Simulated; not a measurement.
# Sn4Hf4, r2SCANh: a self-consistent calculation at fixed positions

Program: an electronic-structure code (development build), plane waves with its own PAW datasets. The cell matches entry 2310242 of the Crystallography Open Database, at 1.008 times its volume per atom.

## Input

Lengths are in Å, energies in eV and positions fractional. Keys for the starting density, mixing and convergence are left out.

```yaml
crystal:
  lattice:
    - [5.608513, 0.0, 0.0]
    - [0.0, 5.608513, 0.0]
    - [0.0, 0.0, 5.608513]
  atoms:
    - { symbol: Sn, position: [0.845, 0.845, 0.845] }
    - { symbol: Sn, position: [0.655, 0.155, 0.345] }
    - { symbol: Sn, position: [0.345, 0.655, 0.155] }
    - { symbol: Sn, position: [0.155, 0.345, 0.655] }
    - { symbol: Hf, position: [0.155, 0.155, 0.155] }
    - { symbol: Hf, position: [0.345, 0.845, 0.655] }
    - { symbol: Hf, position: [0.655, 0.345, 0.845] }
    - { symbol: Hf, position: [0.845, 0.655, 0.345] }
kpoints:
  mp_grid: { grid: [2, 2, 2], shift: [0, 0, 0] }
magnetization:
  spin_polarized: false
scf:
  occupations: { method: fermi_dirac }
hamiltonian:
  pseudopotentials: { kind: paw }
  xc: r2scanh
basis:
  ecutwfc: 500
```

## Result

The hybrid ran on the mesh above. Its free energy and density were then corrected to a 3×3×3 mesh, by adding the change that an r2SCAN run showed between the two meshes.

- Free energy: -87081.7523 eV per cell, -10885.2190 eV per atom (its zero depends on the PAW datasets)
- Valence electrons: 160
- k-points at the start of the run: 4
- Spin: not polarised

Electrons near each atom are the smooth valence density's integral over a sphere (radii in Å: Sn 1.40, Hf 1.40). The spheres may overlap, only waves up to 11 Å⁻¹ are summed, and the values aren't ionic charges.

| Atom | Electrons |
|---|---|
| Sn 1 | 12.46 |
| Sn 2 | 12.46 |
| Sn 3 | 12.46 |
| Sn 4 | 12.46 |
| Hf 5 | 23.88 |
| Hf 6 | 23.88 |
| Hf 7 | 23.88 |
| Hf 8 | 23.88 |

Long-wave Fourier components of the smooth valence density, as its integral over the cell times exp(-iG·r), in electrons:

| h k l | d, Å | Re | Im |
|---|---|---|---|
| 0 1 1 | 3.966 | 0.00 | -19.0 |
| 0 1 -1 | 3.966 | 0.00 | -19.0 |
| 1 0 1 | 3.966 | 0.00 | -19.0 |
| 1 0 -1 | 3.966 | 0.00 | 19.0 |
| 1 1 0 | 3.966 | 0.00 | -19.0 |
| 1 -1 0 | 3.966 | 0.00 | -19.0 |
| 1 1 1 | 3.238 | 19.0 | 21.4 |
| 1 1 -1 | 3.238 | 19.0 | -21.4 |
| 1 -1 1 | 3.238 | 19.0 | -21.4 |
| 1 -1 -1 | 3.238 | 19.0 | 21.4 |
| 0 0 2 | 2.804 | -35.5 | 0.00 |
| 0 2 0 | 2.804 | -35.5 | 0.00 |
| 2 0 0 | 2.804 | -35.5 | 0.00 |
| 0 1 2 | 2.508 | 0.00 | -17.2 |

This state isn't known to be the ground state.
